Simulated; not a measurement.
# RbHg, r2SCAN: a self-consistent calculation at fixed positions

Program: an electronic-structure code (development build), plane waves with its own PAW datasets. The cell is a known structure type with other elements put in, at an estimated volume. It was generated, and needn't be a real material.

## Input

Lengths are in Å, energies in eV and positions fractional. Keys for the starting density, mixing and convergence are left out.

```yaml
crystal:
  lattice:
    - [4.049407, 0.0, 0.0]
    - [0.0, 4.049407, 0.0]
    - [0.0, 0.0, 4.049407]
  atoms:
    - { symbol: Rb, position: [0.5, 0.5, 0.5] }
    - { symbol: Hg, position: [0.0, 0.0, 0.0] }
kpoints:
  mp_grid: { grid: [5, 5, 5], shift: [0.0, 0.0, 0.0] }
magnetization:
  spin_polarized: false
scf:
  occupations: { method: fermi_dirac, width: 0.0513 }
  lower_state_search: "off"
hamiltonian:
  pseudopotentials: { kind: paw }
  xc: r2scan
basis:
  ecutwfc: 500
```

## Result

- Free energy: -17106.0609 eV per cell, -8553.0304 eV per atom (its zero depends on the PAW datasets)
- Energy extrapolated to zero smearing: -17106.0556 eV per cell
- Valence electrons: 29
- k-points at the start of the run: 10
- Spin: not polarised

Electrons near each atom are the smooth valence density's integral over a sphere (radii in Å: Rb 1.40, Hg 1.40). The spheres may overlap, only waves up to 11 Å⁻¹ are summed, and the values aren't ionic charges.

| Atom | Electrons |
|---|---|
| Rb 1 | 7.50 |
| Hg 2 | 18.58 |

Long-wave Fourier components of the smooth valence density, as the integral over the cell of the density times exp(-iG·r), in electrons:

| h k l | d, Å | Re | Im |
|---|---|---|---|
| 0 0 1 | 4.049 | 9.68 | 0.00 |
| 0 1 0 | 4.049 | 9.68 | 0.00 |
| 1 0 0 | 4.049 | 9.68 | 0.00 |
| 0 1 1 | 2.863 | 15.9 | 0.00 |
| 0 1 -1 | 2.863 | 15.9 | 0.00 |
| 1 0 1 | 2.863 | 15.9 | 0.00 |
| 1 0 -1 | 2.863 | 15.9 | 0.00 |
| 1 1 0 | 2.863 | 15.9 | 0.00 |
| 1 -1 0 | 2.863 | 15.9 | 0.00 |
| 1 1 1 | 2.338 | 6.89 | 0.00 |
| 1 1 -1 | 2.338 | 6.89 | 0.00 |
| 1 -1 1 | 2.338 | 6.89 | 0.00 |
| 1 -1 -1 | 2.338 | 6.89 | 0.00 |
| 0 0 2 | 2.025 | 9.84 | 0.00 |

This state isn't known to be the ground state.
